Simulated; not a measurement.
# Pd3Cd, PBE with spin-orbit coupling: a self-consistent calculation at fixed positions

Program: an electronic-structure code (development build), plane waves with its own PAW datasets. The cell is a known structure type with other elements put in, then strained and with its atoms displaced. It was generated, and needn't be a real material.

## Input

Lengths are in Å, energies in eV and positions fractional. Keys for the starting density, mixing and convergence are left out.

```yaml
crystal:
  lattice:
    - [3.993157, 0.001551, -0.004435]
    - [0.001551, 3.997144, 0.003134]
    - [-0.004435, 0.003134, 4.009389]
  atoms:
    - { symbol: Pd, position: [0.509626, 0.507469, 0.010885] }
    - { symbol: Pd, position: [0.999159, 0.501706, 0.512612] }
    - { symbol: Pd, position: [0.50684, 0.989755, 0.492311] }
    - { symbol: Cd, position: [0.993327, 0.014071, 0.995662] }
kpoints:
  mp_grid: { grid: [5, 5, 5], shift: [0.5, 0.0, 0.5] }
magnetization:
  noncollinear: true
  spin_orbit: true
scf:
  occupations: { method: cold, width: 0.0133 }
hamiltonian:
  pseudopotentials: { kind: paw_fr }
  xc: pbe
basis:
  ecutwfc: 420
```

## Result

- Free energy: -29182.8011 eV per cell, -7295.7003 eV per atom (its zero depends on the PAW datasets)
- Energy extrapolated to zero smearing: -29182.8010 eV per cell
- Valence electrons: 74
- k-points at the start of the run: 63
- Spin: spinor wavefunctions, with every site's spin moment under 0.01 μB

Electrons near each atom are the smooth valence density's integral over a sphere (radii in Å: Pd 1.40, Cd 1.40). The spheres may overlap, only waves up to 11 Å⁻¹ are summed, and the values aren't ionic charges.

| Atom | Electrons |
|---|---|
| Pd 1 | 17.31 |
| Pd 2 | 17.30 |
| Pd 3 | 17.30 |
| Cd 4 | 18.93 |

Long-wave Fourier components of the smooth valence density, as its integral over the cell times exp(-iG·r), in electrons:

| h k l | d, Å | Re | Im |
|---|---|---|---|
| 0 0 1 | 4.009 | 1.79 | -0.09 |
| 0 1 0 | 3.997 | 1.69 | 0.31 |
| 1 0 0 | 3.993 | 1.79 | 2.18 |
| 0 1 1 | 2.833 | 1.88 | -1.76 |
| 1 0 -1 | 2.832 | 1.79 | -1.85 |
| 0 1 -1 | 2.829 | 1.69 | -1.14 |
| 1 0 1 | 2.826 | 1.89 | 3.20 |
| 1 1 0 | 2.826 | 1.73 | -1.97 |
| 1 -1 0 | 2.824 | 1.76 | 2.54 |
| 1 -1 -1 | 2.312 | 37.6 | 1.07 |
| 1 1 -1 | 2.310 | 37.7 | -0.73 |
| 1 1 1 | 2.309 | 37.6 | -1.92 |
| 1 -1 1 | 2.306 | 37.5 | -0.14 |
| 0 0 2 | 2.005 | 31.3 | -0.97 |

This state isn't known to be the ground state.
